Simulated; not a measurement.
# SmIrAl4Si2, PBE +U: a self-consistent calculation at fixed positions

Program: an electronic-structure code (development build), plane waves with its own PAW datasets. The cell is a known structure type with other elements put in, at an estimated volume. It was generated, and needn't be a real material.

## Input

Lengths are in Å, energies in eV and positions fractional. Keys for the starting density, mixing and convergence are left out.

```yaml
crystal:
  lattice:
    - [4.13250846, 0.0, 0.0]
    - [0.0, 4.13250846, 0.0]
    - [0.0, 0.0, 8.14776198]
  atoms:
    - { symbol: Sm, position: [0.0, 0.0, 0.5] }
    - { symbol: Ir, position: [0.0, 0.0, 0.0] }
    - { symbol: Al, position: [0.0, 0.5, 0.167] }
    - { symbol: Al, position: [0.5, 0.0, 0.167] }
    - { symbol: Al, position: [0.0, 0.5, 0.833] }
    - { symbol: Al, position: [0.5, 0.0, 0.833] }
    - { symbol: Si, position: [0.5, 0.5, 0.3578] }
    - { symbol: Si, position: [0.5, 0.5, 0.6422] }
kpoints:
  mp_grid: { grid: [4, 4, 3], shift: [0.0, 0.0, 0.0] }
magnetization:
  spin_polarized: false
scf:
  occupations: { method: fermi_dirac }
hamiltonian:
  pseudopotentials: { kind: paw }
  xc: pbe
  hubbard:
    projectors: all-electron-ortho-atomic
    sites: [{ species: Sm, l: f, u_eff: 4.16 }]
basis:
  ecutwfc: 420
```

## Result

- Free energy: -23600.4682 eV per cell, -2950.0585 eV per atom (its zero depends on the PAW datasets)
- Energy extrapolated to zero smearing: -23600.4338 eV per cell
- Valence electrons: 53
- k-points at the start of the run: 26 (the crystal's symmetry wasn't imposed)
- Spin: not polarised

Electrons near each atom are the smooth valence density's integral over a sphere (radii in Å: Sm 1.40, Ir 1.40, Al 1.40, Si 1.40). The spheres may overlap, only waves up to 11 Å⁻¹ are summed, and the values aren't ionic charges.

| Atom | Electrons |
|---|---|
| Sm 1 | 13.81 |
| Ir 2 | 16.49 |
| Al 3 | 2.42 |
| Al 4 | 2.42 |
| Al 5 | 2.42 |
| Al 6 | 2.42 |
| Si 7 | 3.60 |
| Si 8 | 3.60 |

Eigenvalues of the Hubbard occupation matrices (for one spin):

- Sm 1 4f: 0.00 0.00 0.01 0.01 0.93 0.95 0.95

Long-wave Fourier components of the smooth valence density, as its integral over the cell times exp(-iG·r), in electrons:

| h k l | d, Å | Re | Im |
|---|---|---|---|
| 0 0 1 | 8.148 | 1.91 | 0.00 |
| 0 1 0 | 4.133 | 19.8 | 0.00 |
| 1 0 0 | 4.133 | 19.8 | 0.00 |
| 0 0 2 | 4.074 | 20.5 | 0.00 |
| 0 1 1 | 3.686 | 3.75 | 0.00 |
| 0 1 -1 | 3.686 | 3.75 | 0.00 |
| 1 0 1 | 3.686 | 3.75 | 0.00 |
| 1 0 -1 | 3.686 | 3.75 | 0.00 |
| 1 1 0 | 2.922 | 18.4 | 0.00 |
| 1 -1 0 | 2.922 | 18.4 | 0.00 |
| 0 1 2 | 2.901 | 18.5 | 0.00 |
| 0 1 -2 | 2.901 | 18.5 | 0.00 |
| 1 0 2 | 2.901 | 18.5 | 0.00 |
| 1 0 -2 | 2.901 | 18.5 | 0.00 |

This state isn't known to be the ground state.
